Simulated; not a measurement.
# K2O4Cr2, r2SCAN +U: a self-consistent calculation at fixed positions

Program: an electronic-structure code (development build), plane waves with its own PAW datasets. The cell matches entry 1534559 of the Crystallography Open Database, at 0.995 times its volume per atom.

## Input

Lengths are in Å, energies in eV and positions fractional. Keys for the starting density, mixing and convergence are left out.

```yaml
crystal:
  lattice:
    - [0.0, 1.75449616, 11.90707545]
    - [-1.51943201, -0.87724808, 11.90707545]
    - [1.51943201, -0.87724808, 11.90707545]
  atoms:
    - { symbol: K, position: [0.0, 0.0, 0.0] }
    - { symbol: K, position: [0.5, 0.5, 0.5] }
    - { symbol: O, position: [0.11205, 0.11205, 0.11205] }
    - { symbol: O, position: [0.61205, 0.61205, 0.61205] }
    - { symbol: O, position: [0.38795, 0.38795, 0.38795] }
    - { symbol: O, position: [0.88795, 0.88795, 0.88795] }
    - { symbol: Cr, position: [0.25, 0.25, 0.25], spin: 3.0 }
    - { symbol: Cr, position: [0.75, 0.75, 0.75], spin: -3.0 }
kpoints:
  mp_grid: { grid: [7, 7, 7], shift: [0.5, 0.5, 0.5] }
magnetization:
  spin_polarized: true
scf:
  occupations: { method: fermi_dirac, width: 0.0343 }
hamiltonian:
  pseudopotentials: { kind: paw }
  xc: r2scan
  hubbard:
    projectors: all-electron-ortho-atomic
    sites: [{ species: Cr, l: d, u: 3.24, j: 0.81 }]
basis:
  ecutwfc: 500
```

## Result

- Free energy: -12129.4882 eV per cell, -1516.1860 eV per atom (its zero depends on the PAW datasets)
- Energy extrapolated to zero smearing: -12129.4882 eV per cell
- Valence electrons: 70
- k-points at the start of the run: 44
- Spin: collinear
- Total spin moment of the cell: about 0.0 μB

Electrons near each atom are the smooth valence density's integral over a sphere (radii in Å: K 1.40, O 0.95, Cr 1.40). The spheres may overlap, only waves up to 11 Å⁻¹ are summed, and the values aren't ionic charges. The spin moments are the program's own, from other spheres that don't overlap.

| Atom | Electrons | Spin moment, μB |
|---|---|---|
| K 1 | 7.99 | 0.00 |
| K 2 | 7.99 | 0.00 |
| O 3 | 5.77 | -0.03 |
| O 4 | 5.77 | 0.03 |
| O 5 | 5.77 | -0.03 |
| O 6 | 5.77 | 0.03 |
| Cr 7 | 13.79 | 2.45 |
| Cr 8 | 13.79 | -2.45 |

Long-wave Fourier components of the smooth valence density, as its integral over the cell times exp(-iG·r), in electrons:

| h k l | d, Å | Re | Im |
|---|---|---|---|
| 2 2 2 | 5.954 | -20.3 | 0.00 |
| 4 4 4 | 2.977 | 18.0 | 0.00 |
| 1 0 1 | 2.604 | -5.37 | 0.00 |
| 1 1 0 | 2.604 | -5.37 | 0.00 |
| 0 1 1 | 2.604 | -5.37 | 0.00 |
| 1 1 2 | 2.524 | 9.66 | 0.00 |
| 1 2 1 | 2.524 | 9.66 | 0.00 |
| 2 1 1 | 2.524 | 9.66 | 0.00 |
| 3 2 3 | 2.267 | 33.8 | 0.00 |
| 3 3 2 | 2.267 | 33.8 | 0.00 |
| 2 3 3 | 2.267 | 33.8 | 0.00 |
| 3 3 4 | 2.119 | 1.95 | 0.00 |
| 3 4 3 | 2.119 | 1.95 | 0.00 |
| 4 3 3 | 2.119 | 1.95 | 0.00 |

This state isn't known to be the ground state.
